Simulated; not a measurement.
# Mo6S8Sn, a composed functional +U: a self-consistent calculation at fixed positions

Program: an electronic-structure code (development build), plane waves with its own PAW datasets. The cell is strained, with displaced atoms. It was generated, and needn't be a real material.

## Input

Lengths are in Å, energies in eV and positions fractional. Keys for the starting density, mixing and convergence are left out.

```yaml
crystal:
  lattice:
    - [6.51834, -0.05238, 0.038136]
    - [-0.006875, 6.550545, 0.025162]
    - [0.083274, 0.06995, 6.432676]
  atoms:
    - { symbol: Mo, position: [0.223498, 0.559247, 0.412761] }
    - { symbol: Mo, position: [0.420601, 0.230027, 0.550089] }
    - { symbol: Mo, position: [0.549007, 0.415205, 0.209308] }
    - { symbol: Mo, position: [0.77401, 0.444467, 0.575574] }
    - { symbol: Mo, position: [0.582102, 0.770937, 0.454041] }
    - { symbol: Mo, position: [0.446086, 0.580506, 0.778179] }
    - { symbol: S, position: [0.726971, 0.119469, 0.392355] }
    - { symbol: S, position: [0.372372, 0.73576, 0.132323] }
    - { symbol: S, position: [0.141628, 0.380035, 0.746871] }
    - { symbol: S, position: [0.245348, 0.864814, 0.619792] }
    - { symbol: S, position: [0.619027, 0.245878, 0.868473] }
    - { symbol: S, position: [0.872887, 0.621266, 0.254222] }
    - { symbol: Sn, position: [0.006638, 0.005678, 0.003406] }
    - { symbol: S, position: [0.246045, 0.233784, 0.242928] }
    - { symbol: S, position: [0.766593, 0.77411, 0.759865] }
kpoints:
  mp_grid: { grid: [3, 3, 3], shift: [0.5, 0.5, 0.5] }
magnetization:
  spin_polarized: false
scf:
  occupations: { method: fermi_dirac }
  lower_state_search: "off"
hamiltonian:
  pseudopotentials: { kind: paw }
  xc: { exchange: { rpw86: 0.12, slater: 0.88 }, correlation: vwn5 }
  hubbard:
    projectors: all-electron-ortho-atomic
    sites: [{ species: Mo, l: d, u: 2.95, j: 0.85 }]
basis:
  ecutwfc: 420
```

## Result

- Free energy: -42127.8077 eV per cell, -2808.5205 eV per atom (its zero depends on the PAW datasets)
- Energy extrapolated to zero smearing: -42127.6747 eV per cell
- Valence electrons: 146
- k-points at the start of the run: 14
- Spin: not polarised

Electrons near each atom are the smooth valence density's integral over a sphere (radii in Å: Mo 1.40, S 1.32, Sn 1.40). The spheres may overlap, only waves up to 11 Å⁻¹ are summed, and the values aren't ionic charges.

| Atom | Electrons |
|---|---|
| Mo 1 | 13.08 |
| Mo 2 | 13.16 |
| Mo 3 | 13.02 |
| Mo 4 | 12.96 |
| Mo 5 | 13.07 |
| Mo 6 | 13.03 |
| S 7 | 5.55 |
| S 8 | 5.57 |
| S 9 | 5.52 |
| S 10 | 5.46 |
| S 11 | 5.49 |
| S 12 | 5.49 |
| Sn 13 | 12.01 |
| S 14 | 5.68 |
| S 15 | 5.54 |

Eigenvalues of the Hubbard occupation matrices (for one spin):

- Mo 1 4d: 0.42 0.45 0.57 0.60 0.60
- Mo 2 4d: 0.43 0.45 0.57 0.59 0.60
- Mo 3 4d: 0.41 0.45 0.58 0.59 0.62
- Mo 4 4d: 0.40 0.43 0.56 0.61 0.62
- Mo 5 4d: 0.41 0.44 0.57 0.59 0.62
- Mo 6 4d: 0.40 0.44 0.58 0.59 0.62

Long-wave Fourier components of the smooth valence density, as the integral over the cell of the density times exp(-iG·r), in electrons:

| h k l | d, Å | Re | Im |
|---|---|---|---|
| 0 1 0 | 6.550 | -28.1 | -0.13 |
| 1 0 0 | 6.517 | -28.8 | -1.22 |
| 0 0 1 | 6.432 | -27.5 | -0.25 |
| 1 -1 0 | 4.641 | 19.0 | -0.48 |
| 0 1 1 | 4.623 | 16.4 | -0.41 |
| 1 0 1 | 4.622 | 15.8 | -1.39 |
| 1 1 0 | 4.598 | 18.2 | 2.18 |
| 0 1 -1 | 4.555 | 17.8 | -1.60 |
| 1 0 -1 | 4.535 | 19.0 | -0.70 |
| 1 1 1 | 3.783 | 26.2 | -0.28 |
| 1 -1 1 | 3.769 | 13.4 | 0.54 |
| 1 -1 -1 | 3.759 | 15.7 | -0.55 |
| 1 1 -1 | 3.699 | 14.1 | -0.72 |
| 0 2 0 | 3.275 | 1.98 | -1.01 |

This state isn't known to be the ground state.
